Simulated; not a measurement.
# CuSe3Sm2, a composed functional: a self-consistent calculation at fixed positions

Program: an electronic-structure code (development build), plane waves with its own PAW datasets. The system is an isolated atom, molecule or cluster in a periodic box.

## Input

Lengths are in Å, energies in eV and positions fractional. Keys for the starting density, mixing and convergence are left out.

```yaml
crystal:
  lattice:
    - [13.775706, 0.0, 0.0]
    - [0.0, 14.006292, 0.0]
    - [0.0, 0.0, 13.555874]
  atoms:
    - { symbol: Cu, position: [0.541769744, 0.502063851, 0.392516687], spin: 1 }
    - { symbol: Se, position: [0.370405323, 0.505802939, 0.376412074] }
    - { symbol: Sm, position: [0.390177531, 0.632877739, 0.527473535], spin: 5 }
    - { symbol: Se, position: [0.586751694, 0.635692684, 0.488757403] }
    - { symbol: Sm, position: [0.629594677, 0.493647179, 0.623587926], spin: 5 }
    - { symbol: Se, position: [0.610396455, 0.364307316, 0.470367374] }
kpoints:
  mp_grid: { grid: [1, 1, 1], shift: [0.0, 0.0, 0.0] }
magnetization:
  spin_polarized: true
scf:
  occupations: { method: fermi_dirac }
hamiltonian:
  pseudopotentials: { kind: paw }
  xc: { exchange: r2scan, correlation: pbesol }
total_charge: -1
basis:
  ecutwfc: 500
```

## Result

- Free energy: -39629.5012 eV per cell, -6604.9169 eV per atom (its zero depends on the PAW datasets)
- Energy extrapolated to zero smearing: -39629.4149 eV per cell
- Valence electrons: 100
- k-points at the start of the run: 1
- Spin: collinear
- Total spin moment of the cell: about 12.1 μB

Electrons near each atom are the smooth valence density's integral over a sphere (radii in Å: Cu 1.40, Se 1.40, Sm 1.40). The spheres may overlap, only waves up to 11 Å⁻¹ are summed, and the values aren't ionic charges. The spin moments are the program's own, from other spheres that don't overlap.

| Atom | Electrons | Spin moment, μB |
|---|---|---|
| Cu 1 | 18.51 | -0.14 |
| Se 2 | 15.07 | -0.08 |
| Sm 3 | 13.79 | 5.68 |
| Se 4 | 15.20 | -0.07 |
| Sm 5 | 13.78 | 5.70 |
| Se 6 | 15.04 | -0.08 |

Long-wave Fourier components of the smooth valence density, as its integral over the cell times exp(-iG·r), in electrons:

| h k l | d, Å | Re | Im |
|---|---|---|---|
| 0 1 0 | 14.006 | -81.4 | 11.3 |
| 1 0 0 | 13.776 | -77.5 | 13.1 |
| 0 0 1 | 13.556 | -83.6 | -14.0 |
| 1 1 0 | 9.821 | 72.1 | -19.1 |
| 1 -1 0 | 9.821 | 54.1 | 0.19 |
| 0 1 1 | 9.741 | 63.8 | 2.58 |
| 0 1 -1 | 9.741 | 68.5 | -24.1 |
| 1 0 1 | 9.662 | 56.7 | 0.59 |
| 1 0 -1 | 9.662 | 73.5 | -24.9 |
| 1 1 1 | 7.953 | -48.7 | 5.72 |
| 1 1 -1 | 7.953 | -71.1 | 29.9 |
| 1 -1 1 | 7.953 | -35.6 | -12.9 |
| 1 -1 -1 | 7.953 | -51.0 | 11.8 |
| 0 2 0 | 7.003 | 41.1 | -14.2 |

This state isn't known to be the ground state.
